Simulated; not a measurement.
# KCrF6Cs2, r2SCAN +U: a self-consistent calculation at fixed positions

Program: an electronic-structure code (development build), plane waves with its own PAW datasets. The cell matches entry 1532263 of the Crystallography Open Database, at 0.990 times its volume per atom.

## Input

Lengths are in Å, energies in eV and positions fractional. Keys for the starting density, mixing and convergence are left out.

```yaml
crystal:
  lattice:
    - [0.0, 4.487309, 4.487309]
    - [4.487309, 0.0, 4.487309]
    - [4.487309, 4.487309, 0.0]
  atoms:
    - { symbol: K, position: [0.5, 0.5, 0.5] }
    - { symbol: Cr, position: [0.0, 0.0, 0.0] }
    - { symbol: F, position: [0.785, 0.215, 0.215] }
    - { symbol: F, position: [0.215, 0.785, 0.215] }
    - { symbol: F, position: [0.215, 0.785, 0.785] }
    - { symbol: F, position: [0.785, 0.215, 0.785] }
    - { symbol: F, position: [0.215, 0.215, 0.785] }
    - { symbol: F, position: [0.785, 0.785, 0.215] }
    - { symbol: Cs, position: [0.25, 0.25, 0.25] }
    - { symbol: Cs, position: [0.75, 0.75, 0.75] }
kpoints:
  mp_grid: { grid: [4, 4, 4], shift: [0.0, 0.0, 0.0] }
magnetization:
  spin_polarized: true
scf:
  occupations: { method: fermi_dirac }
hamiltonian:
  pseudopotentials: { kind: paw }
  xc: r2scan
  hubbard:
    projectors: all-electron-ortho-atomic
    sites:
      - { species: Cr, l: d, u_eff: 5.36 }
      - { species: F, l: p, u_eff: 0.0 }
    v: [{ species: [Cr, F], l: [d, p], v: 0.3, r_cut: 2.315 }]
basis:
  ecutwfc: 500
```

## Result

- Free energy: -21167.5456 eV per cell, -2116.7546 eV per atom (its zero depends on the PAW datasets)
- Energy extrapolated to zero smearing: -21167.5456 eV per cell
- Valence electrons: 83
- k-points at the start of the run: 8
- Spin: collinear
- Total spin moment of the cell: about 3.0 μB

Electrons near each atom are the smooth valence density's integral over a sphere (radii in Å: K 1.40, Cr 1.40, F 0.96, Cs 1.40). The spheres may overlap, only waves up to 11 Å⁻¹ are summed, and the values aren't ionic charges. The spin moments are the program's own, from other spheres that don't overlap.

| Atom | Electrons | Spin moment, μB |
|---|---|---|
| K 1 | 7.90 | 0.00 |
| Cr 2 | 14.03 | 2.45 |
| F 3 | 6.76 | 0.00 |
| F 4 | 6.76 | 0.00 |
| F 5 | 6.76 | 0.00 |
| F 6 | 6.76 | 0.00 |
| F 7 | 6.76 | 0.00 |
| F 8 | 6.76 | 0.00 |
| Cs 9 | 6.69 | 0.00 |
| Cs 10 | 6.69 | 0.00 |

Long-wave Fourier components of the smooth valence density, as its integral over the cell times exp(-iG·r), in electrons:

| h k l | d, Å | Re | Im |
|---|---|---|---|
| 0 0 1 | 5.181 | 13.2 | 0.00 |
| 0 1 0 | 5.181 | 13.2 | 0.00 |
| 1 0 0 | 5.181 | 13.2 | 0.00 |
| 1 1 1 | 5.181 | 13.2 | 0.00 |
| 0 1 1 | 4.487 | 21.2 | 0.00 |
| 1 0 1 | 4.487 | 21.2 | 0.00 |
| 1 1 0 | 4.487 | 21.2 | 0.00 |
| 1 2 1 | 3.173 | 12.1 | 0.00 |
| 2 1 1 | 3.173 | 12.1 | 0.00 |
| 0 1 -1 | 3.173 | 12.1 | 0.00 |
| 1 0 -1 | 3.173 | 12.1 | 0.00 |
| 1 1 2 | 3.173 | 12.1 | 0.00 |
| 1 -1 0 | 3.173 | 12.1 | 0.00 |
| 1 2 2 | 2.706 | 2.10 | 0.00 |

This state isn't known to be the ground state.
